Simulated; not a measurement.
# Li3SmHg2, r2SCAN +U with spin-orbit coupling: a self-consistent calculation at fixed positions

Program: an electronic-structure code (development build), plane waves with its own PAW datasets. The cell is a known structure type with other elements put in, at an estimated volume. It was generated, and needn't be a real material.

## Input

Lengths are in Å, energies in eV and positions fractional. Keys for the starting density, mixing and convergence are left out.

```yaml
crystal:
  lattice:
    - [2.241794, 3.882897, 0.0]
    - [-2.241794, 3.882897, 0.0]
    - [0.0, 0.0, 7.114525]
  atoms:
    - { symbol: Li, position: [0.3333, 0.3334, 0.648] }
    - { symbol: Li, position: [0.6667, 0.6666, 0.352] }
    - { symbol: Li, position: [0.0, 0.0, 0.5] }
    - { symbol: Sm, position: [0.0, 0.0, 0.0] }
    - { symbol: Hg, position: [0.3333, 0.3334, 0.24792] }
    - { symbol: Hg, position: [0.6667, 0.6666, 0.75208] }
kpoints:
  mp_grid: { grid: [5, 5, 3], shift: [0.0, 0.0, 0.0] }
magnetization:
  noncollinear: true
  spin_orbit: true
scf:
  occupations: { method: fermi_dirac }
hamiltonian:
  pseudopotentials: { kind: paw_fr }
  xc: r2scan
  hubbard:
    projectors: all-electron-ortho-atomic
    sites: [{ species: Sm, l: f, u_eff: 4.08 }]
basis:
  ecutwfc: 500
```

## Result

- Free energy: -36458.8397 eV per cell, -6076.4733 eV per atom (its zero depends on the PAW datasets)
- Energy extrapolated to zero smearing: -36458.7778 eV per cell
- Valence electrons: 65
- k-points at the start of the run: 24
- Spin: spinor wavefunctions, with every site's spin moment under 0.01 μB

Electrons near each atom are the smooth valence density's integral over a sphere (radii in Å: Li 1.40, Sm 1.40, Hg 1.40). The spheres may overlap, only waves up to 11 Å⁻¹ are summed, and the values aren't ionic charges.

| Atom | Electrons |
|---|---|
| Li 1 | 2.79 |
| Li 2 | 2.79 |
| Li 3 | 2.60 |
| Sm 4 | 13.75 |
| Hg 5 | 18.72 |
| Hg 6 | 18.72 |

Eigenvalues of the Hubbard occupation matrices (spin and orbital together):

- Sm 4 4f: 0.00 0.00 0.00 0.00 0.00 0.00 0.00 0.00 0.97 0.97 0.97 0.97 0.97 0.97

Long-wave Fourier components of the smooth valence density, as its integral over the cell times exp(-iG·r), in electrons:

| h k l | d, Å | Re | Im |
|---|---|---|---|
| 0 0 1 | 7.114 | 8.65 | 0.00 |
| 0 1 0 | 3.883 | -4.23 | 0.00 |
| 1 0 0 | 3.883 | -4.21 | 0.00 |
| 1 1 0 | 3.883 | -4.21 | 0.00 |
| 0 0 2 | 3.557 | -17.4 | 0.00 |
| 0 1 1 | 3.408 | -12.3 | 0.00 |
| 0 1 -1 | 3.408 | 29.9 | 0.00 |
| 1 0 1 | 3.408 | -12.3 | 0.00 |
| 1 0 -1 | 3.408 | 29.9 | 0.00 |
| 1 1 1 | 3.408 | 29.9 | 0.00 |
| 1 1 -1 | 3.408 | -12.3 | 0.00 |
| 0 1 2 | 2.623 | 17.5 | 0.00 |
| 0 1 -2 | 2.623 | 24.2 | 0.00 |
| 1 0 2 | 2.623 | 17.4 | 0.00 |

A later search on this cell and these settings reached a state 854 meV per atom lower, so the state above isn't the ground state. An open f shell has many self-consistent states, and a run often ends in a higher one.
